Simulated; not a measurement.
# V2F6, a composed functional +U: a self-consistent calculation at fixed positions

Program: an electronic-structure code (development build), plane waves with its own PAW datasets. The cell is a known structure type with other elements put in, at an estimated volume. It was generated, and needn't be a real material.

## Input

Lengths are in Å, energies in eV and positions fractional. Keys for the starting density, mixing and convergence are left out.

```yaml
crystal:
  lattice:
    - [2.57523599, -4.65159985, 0.0]
    - [2.57523599, -1.61294056, -4.36300031]
    - [5.48865667, 0.0, 0.0]
  atoms:
    - { symbol: V, position: [0.0, 0.0, 0.0] }
    - { symbol: V, position: [0.5, 0.5, 0.5] }
    - { symbol: F, position: [0.3393, 0.75, 0.75] }
    - { symbol: F, position: [0.1607, 0.3393, 0.75] }
    - { symbol: F, position: [0.75, 0.1607, 0.75] }
    - { symbol: F, position: [0.6607, 0.25, 0.25] }
    - { symbol: F, position: [0.8393, 0.6607, 0.25] }
    - { symbol: F, position: [0.25, 0.8393, 0.25] }
kpoints:
  mp_grid: { grid: [4, 4, 4], shift: [0.0, 0.0, 0.5] }
magnetization:
  spin_polarized: false
scf:
  occupations: { method: fermi_dirac }
  lower_state_search: "off"
hamiltonian:
  pseudopotentials: { kind: paw }
  xc: { exchange: rpbe, correlation: pbe }
  hubbard:
    projectors: all-electron-ortho-atomic
    sites: [{ species: V, l: d, u_eff: 1.62 }]
basis:
  ecutwfc: 420
```

## Result

- Free energy: -10698.0704 eV per cell, -1337.2588 eV per atom (its zero depends on the PAW datasets)
- Energy extrapolated to zero smearing: -10697.8815 eV per cell
- Valence electrons: 68
- k-points at the start of the run: 10
- Spin: not polarised

Electrons near each atom are the smooth valence density's integral over a sphere (radii in Å: V 1.40, F 0.96). The spheres may overlap, only waves up to 11 Å⁻¹ are summed, and the values aren't ionic charges.

| Atom | Electrons |
|---|---|
| V 1 | 12.61 |
| V 2 | 12.61 |
| F 3 | 6.74 |
| F 4 | 6.74 |
| F 5 | 6.74 |
| F 6 | 6.74 |
| F 7 | 6.74 |
| F 8 | 6.74 |

Eigenvalues of the Hubbard occupation matrices (for one spin):

- V 1 3d: 0.18 0.18 0.40 0.40 0.44
- V 2 3d: 0.18 0.18 0.40 0.40 0.44

Long-wave Fourier components of the smooth valence density, as its integral over the cell times exp(-iG·r), in electrons:

| h k l | d, Å | Re | Im |
|---|---|---|---|
| 0 1 1 | 3.817 | 27.1 | 0.00 |
| 1 0 1 | 3.817 | 27.1 | 0.00 |
| 1 1 0 | 3.817 | 27.1 | 0.00 |
| 1 0 -1 | 2.742 | 8.11 | 0.00 |
| 1 1 2 | 2.742 | 8.11 | 0.00 |
| 0 1 -1 | 2.742 | 8.11 | 0.00 |
| 1 -1 0 | 2.658 | 2.19 | 0.00 |
| 2 1 1 | 2.658 | 2.19 | 0.00 |
| 1 2 1 | 2.658 | 2.19 | 0.00 |
| 2 1 0 | 2.295 | -17.9 | 0.00 |
| 1 -1 -1 | 2.295 | 17.9 | 0.00 |
| 2 1 2 | 2.295 | 17.9 | 0.00 |
| 1 2 0 | 2.295 | 17.9 | 0.00 |
| 1 2 2 | 2.295 | -17.9 | 0.00 |

This state isn't known to be the ground state.
